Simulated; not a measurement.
# BaFeO3, a composed functional: a self-consistent calculation at fixed positions

Program: an electronic-structure code (development build), plane waves with its own PAW datasets. The cell is a known structure type with other elements put in, at an estimated volume. It was generated, and needn't be a real material.

## Input

Lengths are in Å, energies in eV and positions fractional. Keys for the starting density, mixing and convergence are left out.

```yaml
crystal:
  lattice:
    - [-3.99334513, 0.0, 0.0]
    - [0.0, -2.84248418, 2.85075038]
    - [0.0, 2.84248418, 2.85075038]
  atoms:
    - { symbol: Ba, position: [0.0, 0.0, 0.0] }
    - { symbol: Fe, position: [0.5, 0.5124, 0.5124], spin: 4.0 }
    - { symbol: O, position: [0.0, 0.4874, 0.4874] }
    - { symbol: O, position: [0.5, 0.99184, 0.50524] }
    - { symbol: O, position: [0.5, 0.50524, 0.99184] }
kpoints:
  mp_grid: { grid: [3, 3, 3], shift: [0, 0, 0] }
magnetization:
  spin_polarized: true
scf:
  occupations: { method: cold, width: 0.0452 }
hamiltonian:
  pseudopotentials: { kind: paw }
  xc:
    exchange: pbe
    correlation: pbe
    exx: { coeff: 0.324, omega: 0.157 }
basis:
  ecutwfc: 420
```

## Result

The hybrid ran on the mesh above. Its free energy and density were then corrected to a 5×5×5 mesh, by adding the change that a PBE run showed between the two meshes.

- Free energy: -12138.2713 eV per cell, -2427.6543 eV per atom (its zero depends on the PAW datasets)
- Valence electrons: 44
- k-points at the start of the run: 8
- Spin: collinear
- Total spin moment of the cell: about 3.6 μB

Electrons near each atom are the smooth valence density's integral over a sphere (radii in Å: Ba 1.40, Fe 1.40, O 0.95). The spheres may overlap, only waves up to 11 Å⁻¹ are summed, and the values aren't ionic charges. The spin moments are the program's own, from other spheres that don't overlap.

| Atom | Electrons | Spin moment, μB |
|---|---|---|
| Ba 1 | 7.40 | 0.00 |
| Fe 2 | 15.80 | 3.75 |
| O 3 | 5.67 | -0.03 |
| O 4 | 5.67 | -0.02 |
| O 5 | 5.67 | -0.02 |

Long-wave Fourier components of the smooth valence density, as the integral over the cell of the density times exp(-iG·r), in electrons:

| h k l | d, Å | Re | Im |
|---|---|---|---|
| 0 0 1 | 4.026 | -12.5 | 1.03 |
| 0 1 0 | 4.026 | -12.5 | 1.03 |
| 1 0 0 | 3.993 | -12.5 | 0.00 |
| 0 1 1 | 2.851 | 9.28 | -1.17 |
| 0 1 -1 | 2.842 | 9.46 | 0.00 |
| 1 0 1 | 2.835 | 9.38 | -1.56 |
| 1 0 -1 | 2.835 | 9.38 | 1.56 |
| 1 1 0 | 2.835 | 9.38 | -1.56 |
| 1 -1 0 | 2.835 | 9.38 | 1.56 |
| 1 1 1 | 2.320 | 3.39 | 2.19 |
| 1 -1 -1 | 2.320 | 3.39 | -2.19 |
| 1 1 -1 | 2.316 | 3.28 | 0.00 |
| 1 -1 1 | 2.316 | 3.28 | 0.00 |
| 0 0 2 | 2.013 | 18.2 | -0.70 |

This state isn't known to be the ground state. The atoms' spin moments are those before the correction to the finer mesh. A hybrid can settle in a wrong state on a partly filled d or f shell, so these values are doubtful.
